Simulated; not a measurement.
# Sr2MnO4, r2SCAN: a self-consistent calculation at fixed positions

Program: an electronic-structure code (development build), plane waves with its own PAW datasets. The cell matches entry 1008125 of the Crystallography Open Database, at 1.040 times its volume per atom.

## Input

Lengths are in Å, energies in eV and positions fractional. Keys for the starting density, mixing and convergence are left out.

```yaml
crystal:
  lattice:
    - [-1.9181236, 1.9181236, 6.32925074]
    - [1.9181236, -1.9181236, 6.32925074]
    - [1.9181236, 1.9181236, -6.32925074]
  atoms:
    - { symbol: Sr, position: [0.356, 0.356, 0.0] }
    - { symbol: Sr, position: [0.644, 0.644, 0.0] }
    - { symbol: Mn, position: [0.0, 0.0, 0.0] }
    - { symbol: O, position: [0.5, 0.0, 0.5] }
    - { symbol: O, position: [0.0, 0.5, 0.5] }
    - { symbol: O, position: [0.157, 0.157, 0.0] }
    - { symbol: O, position: [0.843, 0.843, 0.0] }
kpoints:
  mp_grid: { grid: [5, 5, 7], shift: [0.0, 0.0, 0.0] }
magnetization:
  spin_polarized: true
scf:
  occupations: { method: fermi_dirac }
hamiltonian:
  pseudopotentials: { kind: paw }
  xc: r2scan
basis:
  ecutwfc: 500
```

## Result

- Free energy: -13297.4436 eV per cell, -1899.6348 eV per atom (its zero depends on the PAW datasets)
- Energy extrapolated to zero smearing: -13297.4383 eV per cell
- Valence electrons: 59
- k-points at the start of the run: 54
- Spin: collinear
- Total spin moment of the cell: about 3.0 μB

Electrons near each atom are the smooth valence density's integral over a sphere (radii in Å: Sr 1.40, Mn 1.40, O 0.95). The spheres may overlap, only waves up to 11 Å⁻¹ are summed, and the values aren't ionic charges. The spin moments are the program's own, from other spheres that don't overlap.

| Atom | Electrons | Spin moment, μB |
|---|---|---|
| Sr 1 | 8.08 | 0.00 |
| Sr 2 | 8.08 | 0.00 |
| Mn 3 | 15.43 | 2.52 |
| O 4 | 5.76 | 0.06 |
| O 5 | 5.76 | 0.06 |
| O 6 | 5.65 | 0.01 |
| O 7 | 5.65 | 0.01 |

Long-wave Fourier components of the smooth valence density, as its integral over the cell times exp(-iG·r), in electrons:

| h k l | d, Å | Re | Im |
|---|---|---|---|
| 1 1 -1 | 6.329 | 16.6 | 0.00 |
| 0 1 0 | 3.671 | 9.76 | 0.00 |
| 0 1 -1 | 3.671 | 9.76 | 0.00 |
| 1 0 0 | 3.671 | 9.76 | 0.00 |
| 1 0 -1 | 3.671 | 9.76 | 0.00 |
| 2 2 -2 | 3.165 | 4.35 | 0.00 |
| 1 2 -2 | 2.838 | 9.04 | 0.00 |
| 1 2 -1 | 2.838 | 9.04 | 0.00 |
| 2 1 -2 | 2.838 | 9.04 | 0.00 |
| 2 1 -1 | 2.838 | 9.04 | 0.00 |
| 0 0 1 | 2.713 | 17.8 | 0.00 |
| 1 -1 0 | 2.713 | 17.8 | 0.00 |
| 0 2 -1 | 2.493 | -3.73 | 0.00 |
| 1 1 0 | 2.493 | -3.73 | 0.00 |

This state isn't known to be the ground state.
